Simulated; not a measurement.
# Tb2Sb2, r2SCAN: a self-consistent calculation at fixed positions

Program: an electronic-structure code (development build), plane waves with its own PAW datasets. The cell matches entry 1537716 of the Crystallography Open Database, at 0.976 times its volume per atom.

## Input

Lengths are in Å, energies in eV and positions fractional. Keys for the starting density, mixing and convergence are left out.

```yaml
crystal:
  lattice:
    - [0.0, 3.0596176, 3.0596176]
    - [6.1192352, 0.0, 6.1192352]
    - [3.0596176, 3.0596176, 0.0]
  atoms:
    - { symbol: Tb, position: [0.5, 0.25, 0.5], spin: 6.0 }
    - { symbol: Tb, position: [0.5, 0.75, 0.5], spin: -6.0 }
    - { symbol: Sb, position: [0.0, 0.0, 0.0] }
    - { symbol: Sb, position: [0.0, 0.5, 0.0] }
kpoints:
  mp_grid: { grid: [5, 3, 5], shift: [0.5, 0.0, 0.5] }
magnetization:
  spin_polarized: true
scf:
  occupations: { method: fermi_dirac }
hamiltonian:
  pseudopotentials: { kind: paw }
  xc: r2scan
basis:
  ecutwfc: 500
```

## Result

- Free energy: -32917.5474 eV per cell, -8229.3868 eV per atom (its zero depends on the PAW datasets)
- Energy extrapolated to zero smearing: -32917.5362 eV per cell
- Valence electrons: 68
- k-points at the start of the run: 24
- Spin: collinear
- Total spin moment of the cell: about 0.0 μB

Electrons near each atom are the smooth valence density's integral over a sphere (radii in Å: Tb 1.40, Sb 1.40). The spheres may overlap, only waves up to 11 Å⁻¹ are summed, and the values aren't ionic charges. The spin moments are the program's own, from other spheres that don't overlap.

| Atom | Electrons | Spin moment, μB |
|---|---|---|
| Tb 1 | 16.68 | 5.99 |
| Tb 2 | 16.68 | -5.99 |
| Sb 3 | 13.38 | 0.00 |
| Sb 4 | 13.38 | 0.00 |

Long-wave Fourier components of the smooth valence density, as its integral over the cell times exp(-iG·r), in electrons:

| h k l | d, Å | Re | Im |
|---|---|---|---|
| 0 0 1 | 3.533 | -5.39 | 0.00 |
| 0 2 0 | 3.533 | -5.38 | 0.00 |
| 1 0 0 | 3.533 | -5.39 | 0.00 |
| 1 2 1 | 3.533 | -5.40 | 0.00 |
| 0 2 1 | 3.060 | 41.4 | 0.00 |
| 1 0 1 | 3.060 | 41.4 | 0.00 |
| 1 2 0 | 3.060 | 41.4 | 0.00 |
| 0 2 -1 | 2.163 | 29.6 | 0.00 |
| 1 0 -1 | 2.163 | 29.6 | 0.00 |
| 1 2 2 | 2.163 | 29.6 | 0.00 |
| 1 -2 0 | 2.163 | 29.6 | 0.00 |
| 1 4 1 | 2.163 | 29.6 | 0.00 |
| 2 2 1 | 2.163 | 29.6 | 0.00 |
| 0 2 2 | 1.845 | -3.21 | 0.00 |

This state isn't known to be the ground state. An open f shell has many self-consistent states, and a run often ends in a higher one.
